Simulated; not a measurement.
# Nd2Ta2O8, r2SCAN: a self-consistent calculation at fixed positions

Program: an electronic-structure code (development build), plane waves with its own PAW datasets. The cell matches entry 9009753 of the Crystallography Open Database, at 1.006 times its volume per atom.

## Input

Lengths are in Å, energies in eV and positions fractional. Keys for the starting density, mixing and convergence are left out.

```yaml
crystal:
  lattice:
    - [-3.01582977, 5.62683969, 2.5478282]
    - [2.50630822, -5.62683969, 2.5478282]
    - [3.01582977, 5.62683969, -2.5478282]
  atoms:
    - { symbol: Nd, position: [0.1178, 0.25, 0.3678] }
    - { symbol: Nd, position: [0.8822, 0.75, 0.6322] }
    - { symbol: Ta, position: [0.6515, 0.25, 0.9015] }
    - { symbol: Ta, position: [0.3485, 0.75, 0.0985] }
    - { symbol: O, position: [0.9353, 0.2317, 0.734] }
    - { symbol: O, position: [0.5023, 0.2683, 0.2036] }
    - { symbol: O, position: [0.0647, 0.7683, 0.266] }
    - { symbol: O, position: [0.4977, 0.7317, 0.7964] }
    - { symbol: O, position: [0.6959, 0.141, 0.3577] }
    - { symbol: O, position: [0.2167, 0.359, 0.0549] }
    - { symbol: O, position: [0.3041, 0.859, 0.6423] }
    - { symbol: O, position: [0.7833, 0.641, 0.9451] }
kpoints:
  mp_grid: { grid: [4, 5, 4], shift: [0.0, 0.5, 0.5] }
magnetization:
  spin_polarized: false
scf:
  occupations: { method: fermi_dirac }
  lower_state_search: standard
hamiltonian:
  pseudopotentials: { kind: paw }
  xc: r2scan
basis:
  ecutwfc: 500
```

## Result

- Free energy: -39142.7064 eV per cell, -3261.8922 eV per atom (its zero depends on the PAW datasets)
- Energy extrapolated to zero smearing: -39142.3143 eV per cell
- Valence electrons: 102
- k-points at the start of the run: 40
- Spin: not polarised

Electrons near each atom are the smooth valence density's integral over a sphere (radii in Å: Nd 1.40, Ta 1.40, O 0.95). The spheres may overlap, only waves up to 11 Å⁻¹ are summed, and the values aren't ionic charges.

| Atom | Electrons |
|---|---|
| Nd 1 | 11.46 |
| Nd 2 | 11.46 |
| Ta 3 | 12.00 |
| Ta 4 | 12.00 |
| O 5 | 5.80 |
| O 6 | 5.80 |
| O 7 | 5.80 |
| O 8 | 5.80 |
| O 9 | 5.81 |
| O 10 | 5.81 |
| O 11 | 5.81 |
| O 12 | 5.81 |

Long-wave Fourier components of the smooth valence density, as its integral over the cell times exp(-iG·r), in electrons:

| h k l | d, Å | Re | Im |
|---|---|---|---|
| 1 -1 1 | 5.627 | -6.22 | 0.00 |
| 0 0 1 | 4.938 | 7.50 | 0.00 |
| 1 -1 0 | 4.938 | -7.50 | 0.00 |
| 0 1 -1 | 4.642 | 1.39 | 0.00 |
| 1 0 0 | 4.642 | 1.39 | 0.00 |
| 0 1 -2 | 3.226 | -28.8 | 0.00 |
| 2 -1 0 | 3.226 | 28.8 | 0.00 |
| 1 -1 2 | 3.098 | -0.55 | 0.00 |
| 2 -2 1 | 3.098 | 0.55 | 0.00 |
| 1 -2 2 | 3.021 | 5.62 | 0.00 |
| 2 -1 1 | 3.021 | 5.62 | 0.00 |
| 1 0 1 | 3.011 | -24.8 | 0.00 |
| 1 -2 1 | 3.011 | 24.8 | 0.00 |
| 2 -2 2 | 2.813 | -0.99 | 0.00 |

This state isn't known to be the ground state.
